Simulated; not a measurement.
# Sc2AlB2, r2SCAN: a self-consistent calculation at fixed positions

Program: an electronic-structure code (development build), plane waves with its own PAW datasets. The cell is a known structure type with other elements put in, at an estimated volume. It was generated, and needn't be a real material.

## Input

Lengths are in Å, energies in eV and positions fractional. Keys for the starting density, mixing and convergence are left out.

```yaml
crystal:
  lattice:
    - [3.151094, 0.0, 0.0]
    - [1.575547, -5.959811, 0.0]
    - [0.0, 0.0, -3.124313]
  atoms:
    - { symbol: Sc, position: [0.14491, 0.71018, 0.0] }
    - { symbol: Sc, position: [0.85509, 0.28982, 0.0] }
    - { symbol: Al, position: [0.5, 0.0, 0.5] }
    - { symbol: B, position: [0.2937, 0.4126, 0.5] }
    - { symbol: B, position: [0.7063, 0.5874, 0.5] }
kpoints:
  mp_grid: { grid: [6, 3, 6], shift: [0.0, 0.5, 0.0] }
magnetization:
  spin_polarized: false
scf:
  occupations: { method: fermi_dirac, width: 0.0446 }
  lower_state_search: "off"
hamiltonian:
  pseudopotentials: { kind: paw }
  xc: r2scan
basis:
  ecutwfc: 500
```

## Result

- Free energy: -5136.8481 eV per cell, -1027.3696 eV per atom (its zero depends on the PAW datasets)
- Energy extrapolated to zero smearing: -5136.8424 eV per cell
- Valence electrons: 31
- k-points at the start of the run: 40
- Spin: not polarised

Electrons near each atom are the smooth valence density's integral over a sphere (radii in Å: Sc 1.40, Al 1.40, B 1.15). The spheres may overlap, only waves up to 11 Å⁻¹ are summed, and the values aren't ionic charges.

| Atom | Electrons |
|---|---|
| Sc 1 | 10.17 |
| Sc 2 | 10.17 |
| Al 3 | 2.35 |
| B 4 | 3.19 |
| B 5 | 3.19 |

Long-wave Fourier components of the smooth valence density, as its integral over the cell times exp(-iG·r), in electrons:

| h k l | d, Å | Re | Im |
|---|---|---|---|
| 0 1 0 | 5.960 | -6.94 | 0.00 |
| 0 0 1 | 3.124 | 9.64 | 0.00 |
| 1 0 0 | 3.046 | 6.50 | 0.00 |
| 1 1 0 | 3.046 | 6.50 | 0.00 |
| 0 2 0 | 2.980 | -9.25 | 0.00 |
| 0 1 1 | 2.767 | -1.20 | 0.00 |
| 0 1 -1 | 2.767 | -1.20 | 0.00 |
| 1 2 0 | 2.469 | -8.22 | 0.00 |
| 1 -1 0 | 2.469 | -8.22 | 0.00 |
| 1 0 1 | 2.181 | 5.89 | 0.00 |
| 1 0 -1 | 2.181 | 5.89 | 0.00 |
| 1 1 1 | 2.181 | 5.89 | 0.00 |
| 1 1 -1 | 2.181 | 5.89 | 0.00 |
| 0 2 1 | 2.156 | -8.44 | 0.00 |

This state isn't known to be the ground state.
